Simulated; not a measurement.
# GePt4SrLi2, r2SCAN: a self-consistent calculation at fixed positions

Program: an electronic-structure code (development build), plane waves with its own PAW datasets. The cell is a known structure type with other elements put in, at an estimated volume. It was generated, and needn't be a real material.

## Input

Lengths are in Å, energies in eV and positions fractional. Keys for the starting density, mixing and convergence are left out.

```yaml
crystal:
  lattice:
    - [-3.115637, 3.115637, 3.691425]
    - [3.115637, -3.115637, 3.691425]
    - [3.115637, 3.115637, -3.691425]
  atoms:
    - { symbol: Ge, position: [0.5, 0.5, 0.0] }
    - { symbol: Pt, position: [0.14205, 0.53335, 0.0] }
    - { symbol: Pt, position: [0.46665, 0.46665, 0.6087] }
    - { symbol: Pt, position: [0.53335, 0.14205, 0.0] }
    - { symbol: Pt, position: [0.85795, 0.85795, 0.3913] }
    - { symbol: Sr, position: [0.0, 0.0, 0.0] }
    - { symbol: Li, position: [0.75, 0.25, 0.5] }
    - { symbol: Li, position: [0.25, 0.75, 0.5] }
kpoints:
  mp_grid: { grid: [4, 4, 4], shift: [0.5, 0.5, 0.5] }
magnetization:
  spin_polarized: false
scf:
  occupations: { method: fermi_dirac }
  lower_state_search: "off"
hamiltonian:
  pseudopotentials: { kind: paw }
  xc: r2scan
basis:
  ecutwfc: 500
```

## Result

- Free energy: -58414.2363 eV per cell, -7301.7795 eV per atom (its zero depends on the PAW datasets)
- Energy extrapolated to zero smearing: -58414.2169 eV per cell
- Valence electrons: 102
- k-points at the start of the run: 11
- Spin: not polarised

Electrons near each atom are the smooth valence density's integral over a sphere (radii in Å: Ge 1.40, Pt 1.40, Sr 1.40, Li 1.40). The spheres may overlap, only waves up to 11 Å⁻¹ are summed, and the values aren't ionic charges.

| Atom | Electrons |
|---|---|
| Ge 1 | 15.24 |
| Pt 2 | 17.31 |
| Pt 3 | 17.31 |
| Pt 4 | 17.31 |
| Pt 5 | 17.31 |
| Sr 6 | 8.23 |
| Li 7 | 3.56 |
| Li 8 | 3.56 |

Long-wave Fourier components of the smooth valence density, as its integral over the cell times exp(-iG·r), in electrons:

| h k l | d, Å | Re | Im |
|---|---|---|---|
| 0 1 0 | 4.762 | -15.1 | 0.00 |
| 0 1 -1 | 4.762 | -15.1 | 0.00 |
| 1 0 0 | 4.762 | -15.1 | 0.00 |
| 1 0 -1 | 4.762 | -15.1 | 0.00 |
| 0 0 1 | 4.406 | 19.9 | 0.00 |
| 1 -1 0 | 4.406 | 19.9 | 0.00 |
| 1 1 -1 | 3.691 | -10.9 | 0.00 |
| 1 -1 1 | 3.116 | -16.4 | 0.00 |
| 1 -1 -1 | 3.116 | -16.4 | 0.00 |
| 0 2 -1 | 2.830 | 15.2 | -32.8 |
| 1 1 0 | 2.830 | 15.2 | 32.8 |
| 1 1 -2 | 2.830 | 15.2 | 32.8 |
| 2 0 -1 | 2.830 | 15.2 | -32.8 |
| 0 1 1 | 2.607 | 0.15 | -19.3 |

This state isn't known to be the ground state.
